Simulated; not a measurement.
# Mn2S4Rb4, a composed functional: a self-consistent calculation at fixed positions

Program: an electronic-structure code (development build), plane waves with its own PAW datasets. The cell is a known structure type with other elements put in, then strained and with its atoms displaced. It was generated, and needn't be a real material.

## Input

Lengths are in Å, energies in eV and positions fractional. Keys for the starting density, mixing and convergence are left out.

```yaml
crystal:
  lattice:
    - [0.013331, 0.012141, 6.271779]
    - [7.101591, 0.047012, 0.014956]
    - [3.586978, 6.492718, -3.115997]
  atoms:
    - { symbol: Mn, position: [0.256324, 0.984304, 0.999776] }
    - { symbol: Mn, position: [0.766305, 0.991917, 0.01548] }
    - { symbol: S, position: [0.884429, 0.298221, 0.784146] }
    - { symbol: S, position: [0.081098, 0.695969, 0.203632] }
    - { symbol: S, position: [0.575214, 0.085268, 0.180393] }
    - { symbol: S, position: [0.40098, 0.90262, 0.800909] }
    - { symbol: Rb, position: [0.177899, 0.183058, 0.298276] }
    - { symbol: Rb, position: [0.846198, 0.80189, 0.69085] }
    - { symbol: Rb, position: [0.334488, 0.484218, 0.688669] }
    - { symbol: Rb, position: [0.656694, 0.497927, 0.302663] }
kpoints:
  mp_grid: { grid: [3, 3, 3], shift: [0.0, 0.5, 0.0] }
magnetization:
  spin_polarized: false
scf:
  occupations: { method: fermi_dirac }
  lower_state_search: "off"
hamiltonian:
  pseudopotentials: { kind: paw }
  xc: { exchange: pbe, correlation: pbe }
basis:
  ecutwfc: 420
```

## Result

- Free energy: -24480.8280 eV per cell, -2448.0828 eV per atom (its zero depends on the PAW datasets)
- Energy extrapolated to zero smearing: -24480.6247 eV per cell
- Valence electrons: 90
- k-points at the start of the run: 14
- Spin: not polarised

Electrons near each atom are the smooth valence density's integral over a sphere (radii in Å: Mn 1.40, S 1.32, Rb 1.40). The spheres may overlap, only waves up to 11 Å⁻¹ are summed, and the values aren't ionic charges.

| Atom | Electrons |
|---|---|
| Mn 1 | 14.31 |
| Mn 2 | 14.33 |
| S 3 | 5.26 |
| S 4 | 5.31 |
| S 5 | 5.36 |
| S 6 | 5.28 |
| Rb 7 | 7.48 |
| Rb 8 | 7.47 |
| Rb 9 | 7.48 |
| Rb 10 | 7.48 |

Long-wave Fourier components of the smooth valence density, as its integral over the cell times exp(-iG·r), in electrons:

| h k l | d, Å | Re | Im |
|---|---|---|---|
| 0 0 1 | 6.475 | 23.8 | -1.23 |
| 0 1 1 | 6.261 | 25.0 | 0.32 |
| 0 1 0 | 6.192 | 23.3 | 1.73 |
| 1 0 0 | 5.653 | 0.08 | -0.55 |
| 1 0 -1 | 5.636 | -0.34 | -0.57 |
| 1 1 0 | 4.711 | -1.46 | 0.58 |
| 1 -1 -1 | 4.691 | 0.50 | 0.91 |
| 1 1 1 | 3.830 | -1.53 | 0.73 |
| 1 -1 -2 | 3.809 | -6.69 | 2.00 |
| 1 1 -1 | 3.788 | 3.40 | -1.22 |
| 1 -1 0 | 3.788 | 3.35 | -2.29 |
| 0 1 2 | 3.710 | 31.7 | 0.06 |
| 0 1 -1 | 3.667 | 32.4 | 3.08 |
| 1 0 1 | 3.562 | 0.51 | 0.54 |

This state isn't known to be the ground state.
